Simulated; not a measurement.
# HgNaF6, PBE with spin-orbit coupling: a self-consistent calculation at fixed positions

Program: an electronic-structure code (development build), plane waves with its own PAW datasets. The cell is a known structure type with other elements put in, at an estimated volume. It was generated, and needn't be a real material.

## Input

Lengths are in Å, energies in eV and positions fractional. Keys for the starting density, mixing and convergence are left out.

```yaml
crystal:
  lattice:
    - [0.0, 4.027443, 4.027443]
    - [4.027443, 0.0, 4.027443]
    - [4.027443, 4.027443, 0.0]
  atoms:
    - { symbol: Hg, position: [0.0, 0.0, 0.0] }
    - { symbol: Na, position: [0.5, 0.5, 0.5] }
    - { symbol: F, position: [0.774, 0.226, 0.226] }
    - { symbol: F, position: [0.226, 0.774, 0.226] }
    - { symbol: F, position: [0.226, 0.774, 0.774] }
    - { symbol: F, position: [0.774, 0.226, 0.774] }
    - { symbol: F, position: [0.226, 0.226, 0.774] }
    - { symbol: F, position: [0.774, 0.774, 0.226] }
kpoints:
  mp_grid: { grid: [4, 4, 4], shift: [0.0, 0.0, 0.0] }
magnetization:
  noncollinear: true
  spin_orbit: true
scf:
  occupations: { method: fermi_dirac }
hamiltonian:
  pseudopotentials: { kind: paw_fr }
  xc: pbe
basis:
  ecutwfc: 420
```

## Result

- Free energy: -20181.5063 eV per cell, -2522.6883 eV per atom (its zero depends on the PAW datasets)
- Energy extrapolated to zero smearing: -20181.4208 eV per cell
- Valence electrons: 71
- k-points at the start of the run: 8
- Spin: spinor wavefunctions, with every site's spin moment under 0.01 μB

Electrons near each atom are the smooth valence density's integral over a sphere (radii in Å: Hg 1.40, Na 1.40, F 0.96). The spheres may overlap, only waves up to 11 Å⁻¹ are summed, and the values aren't ionic charges.

| Atom | Electrons |
|---|---|
| Hg 1 | 20.69 |
| Na 2 | 8.49 |
| F 3 | 6.77 |
| F 4 | 6.77 |
| F 5 | 6.77 |
| F 6 | 6.77 |
| F 7 | 6.77 |
| F 8 | 6.77 |

Long-wave Fourier components of the smooth valence density, as its integral over the cell times exp(-iG·r), in electrons:

| h k l | d, Å | Re | Im |
|---|---|---|---|
| 0 0 1 | 4.651 | 13.8 | 0.00 |
| 0 1 0 | 4.651 | 13.8 | 0.00 |
| 1 0 0 | 4.651 | 13.8 | 0.00 |
| 1 1 1 | 4.651 | 13.8 | 0.00 |
| 0 1 1 | 4.027 | 34.7 | 0.00 |
| 1 0 1 | 4.027 | 34.7 | 0.00 |
| 1 1 0 | 4.027 | 34.7 | 0.00 |
| 0 1 -1 | 2.848 | 8.45 | 0.00 |
| 1 0 -1 | 2.848 | 8.45 | 0.00 |
| 1 1 2 | 2.848 | 8.45 | 0.00 |
| 1 2 1 | 2.848 | 8.45 | 0.00 |
| 1 -1 0 | 2.848 | 8.45 | 0.00 |
| 2 1 1 | 2.848 | 8.45 | 0.00 |
| 0 1 2 | 2.429 | 2.63 | 0.00 |

A later search on this cell and these settings reached a state 1.4 meV per atom lower, so the state above isn't the ground state.
